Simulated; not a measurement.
# CsPbBr3, r2SCAN: a self-consistent calculation at fixed positions

Program: an electronic-structure code (development build), plane waves with its own PAW datasets. The cell is a known structure type with other elements put in, then strained and with its atoms displaced. It was generated, and needn't be a real material.

## Input

Lengths are in Å, energies in eV and positions fractional. Keys for the starting density, mixing and convergence are left out.

```yaml
crystal:
  lattice:
    - [5.764642, -0.003542, 0.013158]
    - [-0.003542, 5.763781, -0.000639]
    - [0.013158, -0.000639, 5.758387]
  atoms:
    - { symbol: Cs, position: [0.994113, 0.005714, 0.011496] }
    - { symbol: Pb, position: [0.495432, 0.515776, 0.501743] }
    - { symbol: Br, position: [0.491407, 0.490659, 0.987349] }
    - { symbol: Br, position: [0.005272, 0.505303, 0.490187] }
    - { symbol: Br, position: [0.491142, 0.006363, 0.512509] }
kpoints:
  mp_grid: { grid: [3, 3, 3], shift: [0.0, 0.0, 0.5] }
magnetization:
  spin_polarized: false
scf:
  occupations: { method: gaussian, width: 0.07 }
  lower_state_search: "off"
hamiltonian:
  pseudopotentials: { kind: paw }
  xc: r2scan
basis:
  ecutwfc: 500
```

## Result

- Free energy: -25992.6564 eV per cell, -5198.5313 eV per atom (its zero depends on the PAW datasets)
- Energy extrapolated to zero smearing: -25992.6564 eV per cell
- Valence electrons: 44
- k-points at the start of the run: 14
- Spin: not polarised

Electrons near each atom are the smooth valence density's integral over a sphere (radii in Å: Cs 1.40, Pb 1.40, Br 1.40). The spheres may overlap, only waves up to 11 Å⁻¹ are summed, and the values aren't ionic charges.

| Atom | Electrons |
|---|---|
| Cs 1 | 6.66 |
| Pb 2 | 11.91 |
| Br 3 | 6.14 |
| Br 4 | 6.12 |
| Br 5 | 6.12 |

Long-wave Fourier components of the smooth valence density, as its integral over the cell times exp(-iG·r), in electrons:

| h k l | d, Å | Re | Im |
|---|---|---|---|
| 1 0 0 | 5.765 | -10.6 | -0.89 |
| 0 1 0 | 5.764 | -10.5 | 0.52 |
| 0 0 1 | 5.758 | -10.6 | 0.20 |
| 1 0 1 | 4.083 | 9.86 | -0.82 |
| 1 -1 0 | 4.078 | 9.76 | 1.11 |
| 0 1 -1 | 4.074 | 9.75 | -1.17 |
| 1 1 0 | 4.073 | 9.78 | 0.05 |
| 0 1 1 | 4.073 | 9.80 | -1.52 |
| 1 0 -1 | 4.065 | 9.74 | 2.00 |
| 1 -1 1 | 3.333 | 5.78 | -0.42 |
| 1 1 1 | 3.330 | 5.67 | 0.84 |
| 1 -1 -1 | 3.323 | 5.66 | -0.51 |
| 1 1 -1 | 3.321 | 5.64 | 0.76 |
| 2 0 0 | 2.882 | 17.9 | 0.99 |

This state isn't known to be the ground state.
